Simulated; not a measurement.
# RhK2Cl6, r2SCAN: a self-consistent calculation at fixed positions

Program: an electronic-structure code (development build), plane waves with its own PAW datasets. The cell is a known structure type with other elements put in, then strained and with its atoms displaced. It was generated, and needn't be a real material.

## Input

Lengths are in Å, energies in eV and positions fractional. Keys for the starting density, mixing and convergence are left out.

```yaml
crystal:
  lattice:
    - [-0.072699, 4.998736, 4.79919]
    - [4.975541, -0.112635, 4.839126]
    - [4.738542, 4.801673, 0.124364]
  atoms:
    - { symbol: Rh, position: [0.9697, 0.968068, 0.019075] }
    - { symbol: K, position: [0.2101, 0.271184, 0.240181] }
    - { symbol: K, position: [0.804502, 0.715777, 0.760733] }
    - { symbol: Cl, position: [0.766231, 0.245347, 0.204702] }
    - { symbol: Cl, position: [0.234573, 0.726054, 0.234593] }
    - { symbol: Cl, position: [0.237028, 0.775073, 0.746386] }
    - { symbol: Cl, position: [0.792721, 0.229174, 0.754877] }
    - { symbol: Cl, position: [0.197229, 0.241608, 0.785683] }
    - { symbol: Cl, position: [0.806435, 0.741274, 0.213368] }
kpoints:
  mp_grid: { grid: [3, 3, 4], shift: [0.0, 0.0, 0.0] }
magnetization:
  spin_polarized: false
scf:
  occupations: { method: fermi_dirac }
  lower_state_search: "off"
hamiltonian:
  pseudopotentials: { kind: paw }
  xc: r2scan
basis:
  ecutwfc: 500
```

## Result

- Free energy: -16011.3810 eV per cell, -1779.0423 eV per atom (its zero depends on the PAW datasets)
- Energy extrapolated to zero smearing: -16011.2700 eV per cell
- Valence electrons: 77
- k-points at the start of the run: 19
- Spin: not polarised

Electrons near each atom are the smooth valence density's integral over a sphere (radii in Å: Rh 1.40, K 1.40, Cl 1.28). The spheres may overlap, only waves up to 11 Å⁻¹ are summed, and the values aren't ionic charges.

| Atom | Electrons |
|---|---|
| Rh 1 | 17.10 |
| K 2 | 7.81 |
| K 3 | 7.81 |
| Cl 4 | 6.24 |
| Cl 5 | 6.22 |
| Cl 6 | 6.25 |
| Cl 7 | 6.30 |
| Cl 8 | 6.25 |
| Cl 9 | 6.84 |

Long-wave Fourier components of the smooth valence density, as its integral over the cell times exp(-iG·r), in electrons:

| h k l | d, Å | Re | Im |
|---|---|---|---|
| 0 1 0 | 5.764 | 12.7 | 2.61 |
| 1 0 0 | 5.699 | 25.7 | 2.12 |
| 1 1 1 | 5.598 | 17.0 | 4.17 |
| 0 0 1 | 5.406 | 19.9 | -1.33 |
| 1 0 1 | 4.949 | 12.0 | 3.65 |
| 0 1 1 | 4.884 | 10.8 | 2.13 |
| 1 1 0 | 4.754 | 10.3 | 4.70 |
| 1 -1 0 | 3.591 | 13.4 | -0.08 |
| 1 2 1 | 3.468 | 13.0 | 6.63 |
| 2 1 1 | 3.461 | 13.6 | 5.00 |
| 0 1 -1 | 3.396 | 13.5 | 1.13 |
| 1 1 2 | 3.371 | 14.8 | -0.76 |
| 1 0 -1 | 3.349 | 14.9 | 3.52 |
| 2 0 1 | 3.028 | 4.60 | 3.79 |

This state isn't known to be the ground state.
